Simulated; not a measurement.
# Ba2Co2S4, PBE with spin-orbit coupling: a self-consistent calculation at fixed positions

Program: an electronic-structure code (development build), plane waves with its own PAW datasets. The cell is a known structure type with other elements put in, then strained and with its atoms displaced. It was generated, and needn't be a real material.

## Input

Lengths are in Å, energies in eV and positions fractional. Keys for the starting density, mixing and convergence are left out.

```yaml
crystal:
  lattice:
    - [4.700358, -0.11431, 0.125134]
    - [-0.11431, 4.573421, -0.035685]
    - [0.244954, -0.069855, 8.987816]
  atoms:
    - { symbol: Ba, position: [0.231976, 0.244387, 0.701298] }
    - { symbol: Ba, position: [0.760765, 0.770454, 0.298715] }
    - { symbol: Co, position: [0.256999, 0.255102, 0.085677], spin: 3, spin_axis: [0.02724, -0.00777, 0.9996] }
    - { symbol: Co, position: [0.771148, 0.751226, 0.90717], spin: -3, spin_axis: [0.02724, -0.00777, 0.9996] }
    - { symbol: S, position: [0.250094, 0.23816, 0.350799] }
    - { symbol: S, position: [0.765624, 0.75214, 0.660485] }
    - { symbol: S, position: [0.754289, 0.251737, 0.00525] }
    - { symbol: S, position: [0.254176, 0.74872, 0.994263] }
kpoints:
  mp_grid: { grid: [4, 4, 2], shift: [0.5, 0.0, 0.0] }
magnetization:
  noncollinear: true
  spin_orbit: true
scf:
  occupations: { method: fermi_dirac }
hamiltonian:
  pseudopotentials: { kind: paw_fr }
  xc: pbe
total_charge: 2
basis:
  ecutwfc: 420
```

## Result

- Free energy: -25794.0112 eV per cell, -3224.2514 eV per atom (its zero depends on the PAW datasets)
- Energy extrapolated to zero smearing: -25793.8753 eV per cell
- Valence electrons: 76
- k-points at the start of the run: 32
- Spin: spinor wavefunctions
- Total spin moment of the cell: about (-0.1, 0.1, 0.0) μB

Electrons near each atom are the smooth valence density's integral over a sphere (radii in Å: Ba 1.40, Co 1.39, S 1.32). The spheres may overlap, only waves up to 11 Å⁻¹ are summed, and the values aren't ionic charges. The spin moments are the program's own, under a smooth weight round each atom that overlaps its neighbours', so an atom can show some of a neighbour's spin and they needn't add up to the total.

| Atom | Electrons | Spin moment (x, y, z), μB |
|---|---|---|
| Ba 1 | 7.26 | 0.00, 0.00, 0.00 |
| Ba 2 | 7.26 | 0.00, 0.00, 0.00 |
| Co 3 | 16.26 | 1.47, -1.27, 0.27 |
| Co 4 | 16.35 | -1.49, 1.28, -0.24 |
| S 5 | 5.13 | 0.22, -0.19, 0.04 |
| S 6 | 5.18 | -0.26, 0.22, -0.04 |
| S 7 | 5.22 | -0.01, 0.01, 0.00 |
| S 8 | 5.22 | 0.01, -0.01, 0.00 |

Long-wave Fourier components of the smooth valence density, as its integral over the cell times exp(-iG·r), in electrons:

| h k l | d, Å | Re | Im |
|---|---|---|---|
| 0 0 1 | 8.977 | 27.1 | 0.84 |
| 1 0 0 | 4.691 | 2.86 | -0.14 |
| 0 1 0 | 4.569 | 0.92 | -0.05 |
| 0 0 2 | 4.489 | 8.07 | 0.86 |
| 1 0 1 | 4.252 | -10.5 | 1.76 |
| 0 1 -1 | 4.095 | 10.9 | 0.28 |
| 1 0 -1 | 4.070 | 11.6 | -2.09 |
| 0 1 1 | 4.050 | -12.5 | -0.46 |
| 1 -1 0 | 3.356 | 34.4 | -1.58 |
| 1 0 2 | 3.333 | -22.3 | 0.18 |
| 0 1 -2 | 3.224 | 21.8 | -2.27 |
| 1 1 0 | 3.196 | -33.0 | 2.92 |
| 1 -1 1 | 3.194 | 11.1 | -0.68 |
| 0 1 2 | 3.180 | -23.3 | -0.59 |

This state isn't known to be the ground state.
